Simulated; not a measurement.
# P4Re4La2, r2SCAN: a self-consistent calculation at fixed positions

Program: an electronic-structure code (development build), plane waves with its own PAW datasets. The cell is a known structure type with other elements put in, at an estimated volume. It was generated, and needn't be a real material.

## Input

Lengths are in Å, energies in eV and positions fractional. Keys for the starting density, mixing and convergence are left out.

```yaml
crystal:
  lattice:
    - [0.0, 4.191069, 0.0]
    - [4.282711, 0.0, 0.0]
    - [2.141355, 2.095535, -10.6355]
  atoms:
    - { symbol: P, position: [0.606, 0.356, 0.288] }
    - { symbol: P, position: [0.394, 0.644, 0.712] }
    - { symbol: Re, position: [0.9629, 0.7129, 0.5742] }
    - { symbol: Re, position: [0.0371, 0.2871, 0.4258] }
    - { symbol: Re, position: [0.4619, 0.2119, 0.5762] }
    - { symbol: Re, position: [0.5381, 0.7881, 0.4238] }
    - { symbol: La, position: [0.165, 0.915, 0.17] }
    - { symbol: La, position: [0.835, 0.085, 0.83] }
    - { symbol: P, position: [0.716, 0.466, 0.068] }
    - { symbol: P, position: [0.284, 0.534, 0.932] }
kpoints:
  mp_grid: { grid: [5, 4, 2], shift: [0.0, 0.0, 0.0] }
magnetization:
  spin_polarized: false
scf:
  occupations: { method: fermi_dirac }
  lower_state_search: "off"
hamiltonian:
  pseudopotentials: { kind: paw }
  xc: r2scan
basis:
  ecutwfc: 500
```

## Result

- Free energy: -59096.2930 eV per cell, -5909.6293 eV per atom (its zero depends on the PAW datasets)
- Energy extrapolated to zero smearing: -59096.2169 eV per cell
- Valence electrons: 102
- k-points at the start of the run: 22
- Spin: not polarised

Electrons near each atom are the smooth valence density's integral over a sphere (radii in Å: P 1.39, Re 1.40, La 1.40). The spheres may overlap, only waves up to 11 Å⁻¹ are summed, and the values aren't ionic charges.

| Atom | Electrons |
|---|---|
| P 1 | 4.86 |
| P 2 | 4.86 |
| Re 3 | 13.79 |
| Re 4 | 13.79 |
| Re 5 | 13.81 |
| Re 6 | 13.81 |
| La 7 | 8.18 |
| La 8 | 8.18 |
| P 9 | 4.61 |
| P 10 | 4.61 |

Long-wave Fourier components of the smooth valence density, as its integral over the cell times exp(-iG·r), in electrons:

| h k l | d, Å | Re | Im |
|---|---|---|---|
| 0 0 1 | 10.636 | -34.9 | 0.00 |
| 0 0 2 | 5.318 | 18.9 | 0.00 |
| 0 1 0 | 4.199 | 1.39 | 0.00 |
| 0 1 1 | 4.199 | 1.39 | 0.00 |
| 1 0 0 | 4.112 | 0.48 | 0.00 |
| 1 0 1 | 4.112 | -0.48 | 0.00 |
| 0 1 2 | 3.666 | -0.25 | 0.00 |
| 0 1 -1 | 3.666 | -0.25 | 0.00 |
| 1 0 2 | 3.608 | -5.13 | 0.00 |
| 1 0 -1 | 3.608 | 5.13 | 0.00 |
| 0 0 3 | 3.545 | -11.7 | 0.00 |
| 0 1 3 | 3.018 | -7.89 | 0.00 |
| 0 1 -2 | 3.018 | -7.89 | 0.00 |
| 1 0 3 | 2.986 | -4.27 | 0.00 |

This state isn't known to be the ground state.
